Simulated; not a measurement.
# Cd6Tm2, r2SCAN: a self-consistent calculation at fixed positions

Program: an electronic-structure code (development build), plane waves with its own PAW datasets. The cell is a known structure type with other elements put in, at an estimated volume. It was generated, and needn't be a real material.

## Input

Lengths are in Å, energies in eV and positions fractional. Keys for the starting density, mixing and convergence are left out.

```yaml
crystal:
  lattice:
    - [3.585254, 5.280968, 0.0]
    - [3.585254, -5.280968, 0.0]
    - [0.0, 0.0, -4.791385]
  atoms:
    - { symbol: Cd, position: [0.3079, 0.1179, 0.75] }
    - { symbol: Cd, position: [0.6921, 0.8821, 0.25] }
    - { symbol: Cd, position: [0.1179, 0.3079, 0.25] }
    - { symbol: Cd, position: [0.8821, 0.6921, 0.75] }
    - { symbol: Tm, position: [0.3679, 0.6321, 0.75] }
    - { symbol: Tm, position: [0.6321, 0.3679, 0.25] }
    - { symbol: Cd, position: [0.8249, 0.1751, 0.75] }
    - { symbol: Cd, position: [0.1751, 0.8249, 0.25] }
kpoints:
  mp_grid: { grid: [3, 3, 4], shift: [0.0, 0.0, 0.0] }
magnetization:
  spin_polarized: false
scf:
  occupations: { method: fermi_dirac, width: 0.0606 }
  lower_state_search: standard
hamiltonian:
  pseudopotentials: { kind: paw }
  xc: r2scan
basis:
  ecutwfc: 500
```

## Result

- Free energy: -75455.1693 eV per cell, -9431.8962 eV per atom (its zero depends on the PAW datasets)
- Energy extrapolated to zero smearing: -75454.9983 eV per cell
- Valence electrons: 166
- k-points at the start of the run: 19 (the crystal's symmetry wasn't imposed)
- Spin: not polarised

Electrons near each atom are the smooth valence density's integral over a sphere (radii in Å: Cd 1.40, Tm 1.40). The spheres may overlap, only waves up to 11 Å⁻¹ are summed, and the values aren't ionic charges.

| Atom | Electrons |
|---|---|
| Cd 1 | 18.84 |
| Cd 2 | 18.84 |
| Cd 3 | 18.84 |
| Cd 4 | 18.84 |
| Tm 5 | 20.85 |
| Tm 6 | 20.86 |
| Cd 7 | 18.81 |
| Cd 8 | 18.81 |

Long-wave Fourier components of the smooth valence density, as its integral over the cell times exp(-iG·r), in electrons:

| h k l | d, Å | Re | Im |
|---|---|---|---|
| 0 1 0 | 5.933 | 2.21 | 0.00 |
| 1 0 0 | 5.933 | 2.21 | 0.00 |
| 1 -1 0 | 5.281 | 1.59 | 0.00 |
| 0 1 1 | 3.728 | -6.63 | 0.00 |
| 0 1 -1 | 3.728 | 6.62 | 0.00 |
| 1 0 1 | 3.728 | 6.62 | 0.00 |
| 1 0 -1 | 3.728 | -6.63 | 0.00 |
| 1 1 0 | 3.585 | 10.9 | 0.00 |
| 1 -1 1 | 3.549 | -2.80 | 0.00 |
| 1 -1 -1 | 3.549 | 2.80 | 0.00 |
| 1 -2 0 | 3.160 | -4.65 | 0.00 |
| 2 -1 0 | 3.160 | -4.65 | 0.00 |
| 0 2 0 | 2.966 | -36.2 | 0.00 |
| 2 0 0 | 2.966 | -36.2 | 0.00 |

This state isn't known to be the ground state.
